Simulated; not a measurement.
# SrBaO6Ce2, revPBE: a self-consistent calculation at fixed positions

Program: an electronic-structure code (development build), plane waves with its own PAW datasets. The cell is a crystal's, with a point defect. It was generated, and needn't be a real material.

## Input

Lengths are in Å, energies in eV and positions fractional. Keys for the starting density, mixing and convergence are left out.

```yaml
crystal:
  lattice:
    - [6.020468, 0.021639, -0.003487]
    - [3.018979, 5.400256, 0.092456]
    - [3.003607, 1.892118, 5.113949]
  atoms:
    - { symbol: Sr, position: [0.261211, 0.234928, 0.244908] }
    - { symbol: Ba, position: [0.778286, 0.748279, 0.759564] }
    - { symbol: O, position: [0.794087, 0.696562, 0.254401] }
    - { symbol: O, position: [0.231779, 0.828226, 0.675691] }
    - { symbol: O, position: [0.672753, 0.259978, 0.835963] }
    - { symbol: O, position: [0.211338, 0.298379, 0.766505] }
    - { symbol: O, position: [0.738872, 0.225421, 0.277101] }
    - { symbol: O, position: [0.324579, 0.747122, 0.160172] }
    - { symbol: Ce, position: [0.022076, 0.985202, 0.997653] }
    - { symbol: Ce, position: [0.493317, 0.518543, 0.460321] }
kpoints:
  mp_grid: { grid: [4, 4, 4], shift: [0.5, 0.0, 0.5] }
magnetization:
  spin_polarized: false
scf:
  occupations: { method: cold, width: 0.2576 }
  lower_state_search: "off"
hamiltonian:
  pseudopotentials: { kind: paw }
  xc: revpbe
basis:
  ecutwfc: 420
```

## Result

- Free energy: -26097.7512 eV per cell, -2609.7751 eV per atom (its zero depends on the PAW datasets)
- Energy extrapolated to zero smearing: -26097.7512 eV per cell
- Valence electrons: 80
- k-points at the start of the run: 32
- Spin: not polarised

Electrons near each atom are the smooth valence density's integral over a sphere (radii in Å: Sr 1.40, Ba 1.40, O 0.95, Ce 1.40). The spheres may overlap, only waves up to 11 Å⁻¹ are summed, and the values aren't ionic charges.

| Atom | Electrons |
|---|---|
| Sr 1 | 7.98 |
| Ba 2 | 7.38 |
| O 3 | 5.71 |
| O 4 | 5.67 |
| O 5 | 5.61 |
| O 6 | 5.69 |
| O 7 | 5.66 |
| O 8 | 5.82 |
| Ce 9 | 9.80 |
| Ce 10 | 9.83 |

Long-wave Fourier components of the smooth valence density, as its integral over the cell times exp(-iG·r), in electrons:

| h k l | d, Å | Re | Im |
|---|---|---|---|
| 0 0 1 | 5.082 | 3.73 | -2.88 |
| 0 1 0 | 5.026 | 0.17 | 0.34 |
| 1 1 1 | 5.001 | -1.74 | -0.71 |
| 1 0 0 | 4.988 | -1.47 | -2.17 |
| 0 1 1 | 4.472 | 10.7 | 0.82 |
| 1 1 0 | 4.304 | 11.7 | -0.98 |
| 1 0 1 | 4.283 | 11.8 | 4.12 |
| 1 0 -1 | 3.111 | 4.98 | -2.62 |
| 1 1 2 | 3.109 | 10.9 | -1.91 |
| 1 2 1 | 3.091 | 9.82 | 1.63 |
| 1 -1 0 | 3.077 | 8.91 | -4.60 |
| 0 1 -1 | 3.062 | 7.61 | -3.59 |
| 2 1 1 | 3.010 | 8.41 | 1.01 |
| 0 1 2 | 2.693 | 12.9 | 0.24 |

This state isn't known to be the ground state.
